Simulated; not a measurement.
# Se2Na2Nb2, a composed functional: a self-consistent calculation at fixed positions

Program: an electronic-structure code (development build), plane waves with its own PAW datasets. The cell is a known structure type with other elements put in, at an estimated volume. It was generated, and needn't be a real material.

## Input

Lengths are in Å, energies in eV and positions fractional. Keys for the starting density, mixing and convergence are left out.

```yaml
crystal:
  lattice:
    - [4.233609, 0.0, 0.0]
    - [0.0, 4.233609, 0.0]
    - [0.0, 0.0, 7.042247]
  atoms:
    - { symbol: Se, position: [0.25, 0.25, 0.723] }
    - { symbol: Se, position: [0.75, 0.75, 0.277] }
    - { symbol: Na, position: [0.25, 0.25, 0.151] }
    - { symbol: Na, position: [0.75, 0.75, 0.849] }
    - { symbol: Nb, position: [0.75, 0.25, 0.5] }
    - { symbol: Nb, position: [0.25, 0.75, 0.5] }
kpoints:
  mp_grid: { grid: [3, 3, 2], shift: [0, 0, 0] }
magnetization:
  spin_polarized: false
scf:
  occupations: { method: gaussian, width: 0.0106 }
hamiltonian:
  pseudopotentials: { kind: paw }
  xc:
    exchange: pbe
    correlation: pbe
    exx: { coeff: 0.21, omega: 0.267 }
basis:
  ecutwfc: 420
```

## Result

The hybrid ran on the mesh above. Its free energy and density were then corrected to a 4×4×3 mesh, by adding the change that a PBE run showed between the two meshes.

- Free energy: -23024.7871 eV per cell, -3837.4645 eV per atom (its zero depends on the PAW datasets)
- Valence electrons: 76
- k-points at the start of the run: 6
- Spin: not polarised

Electrons near each atom are the smooth valence density's integral over a sphere (radii in Å: Se 1.40, Na 1.40, Nb 1.40). The spheres may overlap, only waves up to 11 Å⁻¹ are summed, and the values aren't ionic charges.

| Atom | Electrons |
|---|---|
| Se 1 | 15.30 |
| Se 2 | 15.30 |
| Na 3 | 8.34 |
| Na 4 | 8.34 |
| Nb 5 | 11.48 |
| Nb 6 | 11.48 |

Long-wave Fourier components of the smooth valence density, as its integral over the cell times exp(-iG·r), in electrons:

| h k l | d, Å | Re | Im |
|---|---|---|---|
| 0 0 1 | 7.042 | -18.2 | 0.00 |
| 0 1 1 | 3.628 | 12.3 | 0.00 |
| 0 1 -1 | 3.628 | -12.3 | 0.00 |
| 1 0 1 | 3.628 | 12.3 | 0.00 |
| 1 0 -1 | 3.628 | -12.3 | 0.00 |
| 0 0 2 | 3.521 | -11.2 | 0.00 |
| 1 1 0 | 2.994 | -21.7 | 0.00 |
| 1 -1 0 | 2.994 | 21.7 | 0.00 |
| 1 1 1 | 2.755 | -16.3 | 0.00 |
| 1 1 -1 | 2.755 | -16.3 | 0.00 |
| 1 -1 1 | 2.755 | 16.3 | 0.00 |
| 1 -1 -1 | 2.755 | 16.3 | 0.00 |
| 0 1 2 | 2.707 | -18.6 | 0.00 |
| 0 1 -2 | 2.707 | 18.6 | 0.00 |

This state isn't known to be the ground state.
